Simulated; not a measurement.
# Si4O8, PBE: a self-consistent calculation at fixed positions

Program: an electronic-structure code (development build), plane waves with its own PAW datasets. The cell is a slab in vacuum. It was generated, and needn't be a real material.

## Input

Lengths are in Å, energies in eV and positions fractional. Keys for the starting density, mixing and convergence are left out.

```yaml
crystal:
  lattice:
    - [4.888102, 0.0, 0.0]
    - [-0.054847, 4.728038, 0.0]
    - [0.0, 0.0, 19.60632354]
  atoms:
    - { symbol: Si, position: [0.346979, 0.364302, 0.46049278] }
    - { symbol: Si, position: [0.167743, 0.879622, 0.52814859] }
    - { symbol: Si, position: [0.68434, 0.700829, 0.60914694] }
    - { symbol: Si, position: [0.871875, 0.138531, 0.37549598] }
    - { symbol: O, position: [0.241933, 0.213387, 0.52293318] }
    - { symbol: O, position: [0.33212, 0.738409, 0.61146884] }
    - { symbol: O, position: [0.770721, 0.838476, 0.37428667] }
    - { symbol: O, position: [0.641608, 0.283591, 0.44091798] }
    - { symbol: O, position: [0.757589, 0.403975, 0.62762542] }
    - { symbol: O, position: [0.85216, 0.780695, 0.54813702] }
    - { symbol: O, position: [0.275222, 0.680447, 0.45841791] }
    - { symbol: O, position: [0.179369, 0.237006, 0.37237458] }
kpoints:
  mp_grid: { grid: [4, 4, 1], shift: [0.0, 0.0, 0.0] }
magnetization:
  spin_polarized: false
scf:
  occupations: { method: fermi_dirac }
hamiltonian:
  pseudopotentials: { kind: paw }
  xc: pbe
basis:
  ecutwfc: 420
efield:
  axis: 3
  dipole_correction: true
  amplitude: -0.071
```

## Result

- Free energy: -7084.6128 eV per cell, -590.3844 eV per atom (its zero depends on the PAW datasets)
- Energy extrapolated to zero smearing: -7084.6127 eV per cell
- Valence electrons: 64
- k-points at the start of the run: 10
- Spin: not polarised

Electrons near each atom are the smooth valence density's integral over a sphere (radii in Å: Si 1.40, O 0.95). The spheres may overlap, only waves up to 11 Å⁻¹ are summed, and the values aren't ionic charges.

| Atom | Electrons |
|---|---|
| Si 1 | 7.68 |
| Si 2 | 5.73 |
| Si 3 | 6.88 |
| Si 4 | 6.16 |
| O 5 | 6.04 |
| O 6 | 5.67 |
| O 7 | 5.77 |
| O 8 | 5.90 |
| O 9 | 5.78 |
| O 10 | 6.03 |
| O 11 | 5.93 |
| O 12 | 5.78 |

Long-wave Fourier components of the smooth valence density, as its integral over the cell times exp(-iG·r), in electrons:

| h k l | d, Å | Re | Im |
|---|---|---|---|
| 0 0 1 | 19.606 | -53.2 | -1.98 |
| 0 0 2 | 9.803 | 27.2 | 2.53 |
| 0 0 3 | 6.535 | -0.72 | -1.45 |
| 0 0 4 | 4.902 | -13.5 | -0.14 |
| 1 0 0 | 4.888 | 0.24 | -1.06 |
| 1 0 1 | 4.743 | -0.97 | 0.40 |
| 1 0 -1 | 4.743 | 1.42 | 4.92 |
| 0 1 0 | 4.728 | -2.11 | 1.46 |
| 0 1 1 | 4.596 | -4.10 | -6.70 |
| 0 1 -1 | 4.596 | 7.48 | 3.89 |
| 1 0 2 | 4.374 | 0.40 | -4.33 |
| 1 0 -2 | 4.374 | -2.63 | -8.13 |
| 0 1 2 | 4.259 | 8.58 | 7.26 |
| 0 1 -2 | 4.259 | -9.89 | -5.19 |

This state isn't known to be the ground state.
